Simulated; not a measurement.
# PdRb2Br6, PBEsol: a self-consistent calculation at fixed positions

Program: an electronic-structure code (development build), plane waves with its own PAW datasets. The cell is strained, with displaced atoms. It was generated, and needn't be a real material.

## Input

Lengths are in Å, energies in eV and positions fractional. Keys for the starting density, mixing and convergence are left out.

```yaml
crystal:
  lattice:
    - [0.057287, 5.240614, 5.340939]
    - [4.961365, 0.090941, 5.307285]
    - [4.938089, 5.183684, 0.114217]
  atoms:
    - { symbol: Pd, position: [0.996366, 0.02275, 0.956113] }
    - { symbol: Rb, position: [0.247984, 0.305972, 0.22196] }
    - { symbol: Rb, position: [0.718511, 0.812943, 0.750701] }
    - { symbol: Br, position: [0.782108, 0.262675, 0.234758] }
    - { symbol: Br, position: [0.285116, 0.739529, 0.218335] }
    - { symbol: Br, position: [0.213664, 0.79342, 0.781235] }
    - { symbol: Br, position: [0.755263, 0.246271, 0.745056] }
    - { symbol: Br, position: [0.242468, 0.264024, 0.757359] }
    - { symbol: Br, position: [0.727164, 0.783686, 0.206823] }
kpoints:
  mp_grid: { grid: [3, 3, 3], shift: [0.0, 0.0, 0.5] }
magnetization:
  spin_polarized: false
scf:
  occupations: { method: fermi_dirac }
  lower_state_search: "off"
hamiltonian:
  pseudopotentials: { kind: paw }
  xc: pbesol
basis:
  ecutwfc: 420
```

## Result

- Free energy: -29765.5997 eV per cell, -3307.2889 eV per atom (its zero depends on the PAW datasets)
- Energy extrapolated to zero smearing: -29765.5485 eV per cell
- Valence electrons: 78
- k-points at the start of the run: 14
- Spin: not polarised

Electrons near each atom are the smooth valence density's integral over a sphere (radii in Å: Pd 1.40, Rb 1.40, Br 1.40). The spheres may overlap, only waves up to 11 Å⁻¹ are summed, and the values aren't ionic charges.

| Atom | Electrons |
|---|---|
| Pd 1 | 17.73 |
| Rb 2 | 7.45 |
| Rb 3 | 7.47 |
| Br 4 | 6.02 |
| Br 5 | 5.97 |
| Br 6 | 6.70 |
| Br 7 | 6.13 |
| Br 8 | 6.00 |
| Br 9 | 5.99 |

Long-wave Fourier components of the smooth valence density, as its integral over the cell times exp(-iG·r), in electrons:

| h k l | d, Å | Re | Im |
|---|---|---|---|
| 1 1 1 | 6.001 | 14.2 | 2.22 |
| 1 0 0 | 5.910 | 15.3 | 0.35 |
| 0 1 0 | 5.866 | 17.4 | -2.66 |
| 0 0 1 | 5.831 | 20.7 | 4.50 |
| 1 1 0 | 5.265 | 12.5 | -0.27 |
| 1 0 1 | 5.165 | 11.4 | 3.82 |
| 0 1 1 | 4.921 | 12.9 | 9.07 |
| 2 1 1 | 3.740 | 15.5 | -0.40 |
| 0 1 -1 | 3.636 | 13.8 | -8.36 |
| 1 2 1 | 3.623 | 14.6 | -1.06 |
| 1 1 2 | 3.574 | 14.2 | 6.50 |
| 1 0 -1 | 3.567 | 15.1 | -5.11 |
| 1 -1 0 | 3.551 | 14.4 | 8.44 |
| 2 2 1 | 3.190 | 11.6 | 0.84 |

This state isn't known to be the ground state.
